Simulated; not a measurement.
# Si2Al3Dy2, PBE +U: a self-consistent calculation at fixed positions

Program: an electronic-structure code (development build), plane waves with its own PAW datasets. The cell is strained, with displaced atoms. It was generated, and needn't be a real material.

## Input

Lengths are in Å, energies in eV and positions fractional. Keys for the starting density, mixing and convergence are left out.

```yaml
crystal:
  lattice:
    - [-0.13387, 3.975453, 0.008014]
    - [5.142918, -2.156146, 0.131139]
    - [1.08079, -0.054437, -6.568214]
  atoms:
    - { symbol: Si, position: [0.086741, 0.165185, 0.360865] }
    - { symbol: Si, position: [0.907523, 0.81176, 0.646976] }
    - { symbol: Al, position: [0.331185, 0.621468, 0.863187] }
    - { symbol: Al, position: [0.699568, 0.384978, 0.135561] }
    - { symbol: Dy, position: [0.626275, 0.242937, 0.674086] }
    - { symbol: Dy, position: [0.366264, 0.744935, 0.329628] }
    - { symbol: Al, position: [0.996641, 0.001003, 0.005111] }
kpoints:
  mp_grid: { grid: [5, 4, 3], shift: [0.0, 0.0, 0.5] }
magnetization:
  spin_polarized: true
scf:
  occupations: { method: fermi_dirac, width: 0.018 }
hamiltonian:
  pseudopotentials: { kind: paw }
  xc: pbe
  hubbard:
    projectors: all-electron-ortho-atomic
    sites: [{ species: Dy, l: f, u: 3.49, j: 0.54 }]
basis:
  ecutwfc: 420
```

## Result

- Free energy: -24097.8361 eV per cell, -3442.5480 eV per atom (its zero depends on the PAW datasets)
- Energy extrapolated to zero smearing: -24097.8326 eV per cell
- Valence electrons: 57
- k-points at the start of the run: 31
- Spin: collinear
- Total spin moment of the cell: about 0.0 μB

Electrons near each atom are the smooth valence density's integral over a sphere (radii in Å: Si 1.40, Al 1.40, Dy 1.40). The spheres may overlap, only waves up to 11 Å⁻¹ are summed, and the values aren't ionic charges. The spin moments are the program's own, from other spheres that don't overlap.

| Atom | Electrons | Spin moment, μB |
|---|---|---|
| Si 1 | 3.53 | 0.00 |
| Si 2 | 3.55 | 0.00 |
| Al 3 | 2.14 | 0.00 |
| Al 4 | 2.09 | 0.00 |
| Dy 5 | 17.90 | -4.86 |
| Dy 6 | 17.90 | 4.86 |
| Al 7 | 2.08 | 0.00 |

Long-wave Fourier components of the smooth valence density, as its integral over the cell times exp(-iG·r), in electrons:

| h k l | d, Å | Re | Im |
|---|---|---|---|
| 0 0 1 | 6.595 | -15.6 | 0.23 |
| 0 1 0 | 5.022 | 1.65 | 0.22 |
| 0 1 1 | 4.285 | 21.6 | 0.51 |
| 1 -1 0 | 3.776 | -17.8 | 0.22 |
| 0 1 -1 | 3.758 | -23.0 | -1.09 |
| 1 0 0 | 3.611 | -16.3 | -0.30 |
| 1 -1 -1 | 3.361 | -8.20 | 0.09 |
| 0 0 2 | 3.297 | -15.1 | 0.34 |
| 1 0 1 | 3.226 | -9.76 | -0.16 |
| 1 -1 1 | 3.199 | 23.9 | -0.53 |
| 1 0 -1 | 3.112 | 24.0 | 1.02 |
| 0 1 2 | 2.946 | -19.0 | -0.30 |
| 1 -2 0 | 2.646 | 15.8 | -0.81 |
| 0 1 -2 | 2.599 | 17.6 | 0.96 |

This state isn't known to be the ground state. An open f shell has many self-consistent states, and a run often ends in a higher one.
